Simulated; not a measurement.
# O4Sr4Fe4, PBE +U: a self-consistent calculation at fixed positions

Program: an electronic-structure code (development build), plane waves with its own PAW datasets. The cell is a known structure type with other elements put in, at an estimated volume. It was generated, and needn't be a real material.

## Input

Lengths are in Å, energies in eV and positions fractional. Keys for the starting density, mixing and convergence are left out.

```yaml
crystal:
  lattice:
    - [0.0, 0.0, 4.98670896]
    - [4.73502266, -4.73502266, 2.49335398]
    - [4.73502266, 4.73502266, -2.49335398]
  atoms:
    - { symbol: O, position: [0.0, 0.2917, 0.2917] }
    - { symbol: O, position: [0.2917, 0.7083, 0.2917] }
    - { symbol: O, position: [0.0, 0.7083, 0.7083] }
    - { symbol: O, position: [0.7083, 0.2917, 0.7083] }
    - { symbol: Sr, position: [0.1736, 0.3264, 0.6736] }
    - { symbol: Sr, position: [0.5, 0.3264, 0.3264] }
    - { symbol: Sr, position: [0.8264, 0.6736, 0.3264] }
    - { symbol: Sr, position: [0.5, 0.6736, 0.6736] }
    - { symbol: Fe, position: [0.1483, 0.0, 0.2966] }
    - { symbol: Fe, position: [0.1483, 0.7034, 0.0] }
    - { symbol: Fe, position: [0.8517, 0.0, 0.7034] }
    - { symbol: Fe, position: [0.8517, 0.2966, 0.0] }
kpoints:
  mp_grid: { grid: [4, 3, 3], shift: [0.5, 0.0, 0.0] }
magnetization:
  spin_polarized: true
scf:
  occupations: { method: fermi_dirac }
hamiltonian:
  pseudopotentials: { kind: paw }
  xc: pbe
  hubbard:
    projectors: all-electron-ortho-atomic
    sites: [{ species: Fe, l: d, u_eff: 4.89 }]
basis:
  ecutwfc: 420
```

## Result

- Free energy: -34363.2422 eV per cell, -2863.6035 eV per atom (its zero depends on the PAW datasets)
- Energy extrapolated to zero smearing: -34363.1673 eV per cell
- Valence electrons: 128
- k-points at the start of the run: 18 (the crystal's symmetry wasn't imposed)
- Spin: collinear
- Total spin moment of the cell: about 0.0 μB

Electrons near each atom are the smooth valence density's integral over a sphere (radii in Å: O 0.95, Sr 1.40, Fe 1.40). The spheres may overlap, only waves up to 11 Å⁻¹ are summed, and the values aren't ionic charges. The spin moments are the program's own, from other spheres that don't overlap.

| Atom | Electrons | Spin moment, μB |
|---|---|---|
| O 1 | 5.72 | 0.00 |
| O 2 | 5.72 | 0.00 |
| O 3 | 5.72 | 0.00 |
| O 4 | 5.72 | 0.00 |
| Sr 5 | 8.19 | 0.00 |
| Sr 6 | 8.19 | 0.00 |
| Sr 7 | 8.19 | 0.00 |
| Sr 8 | 8.19 | 0.00 |
| Fe 9 | 15.52 | 2.89 |
| Fe 10 | 15.52 | -2.89 |
| Fe 11 | 15.52 | 2.89 |
| Fe 12 | 15.52 | -2.89 |

Long-wave Fourier components of the smooth valence density, as its integral over the cell times exp(-iG·r), in electrons:

| h k l | d, Å | Re | Im |
|---|---|---|---|
| 0 1 1 | 4.735 | -8.56 | 0.00 |
| 0 1 -1 | 4.735 | -8.56 | 0.00 |
| 1 0 0 | 4.412 | 32.5 | 0.00 |
| 1 0 -1 | 4.412 | 32.5 | 0.00 |
| 1 1 0 | 4.412 | 32.5 | 0.00 |
| 1 1 -1 | 4.412 | 32.5 | 0.00 |
| 0 0 2 | 3.348 | -24.0 | 0.00 |
| 0 2 0 | 3.348 | -24.0 | 0.00 |
| 1 0 1 | 3.228 | -8.16 | 0.00 |
| 1 -1 0 | 3.228 | -8.16 | 0.00 |
| 1 1 1 | 3.228 | -8.16 | 0.00 |
| 1 -1 -1 | 3.228 | -8.16 | 0.00 |
| 1 0 -2 | 3.228 | -8.16 | 0.00 |
| 1 2 0 | 3.228 | -8.16 | 0.00 |

This state isn't known to be the ground state.
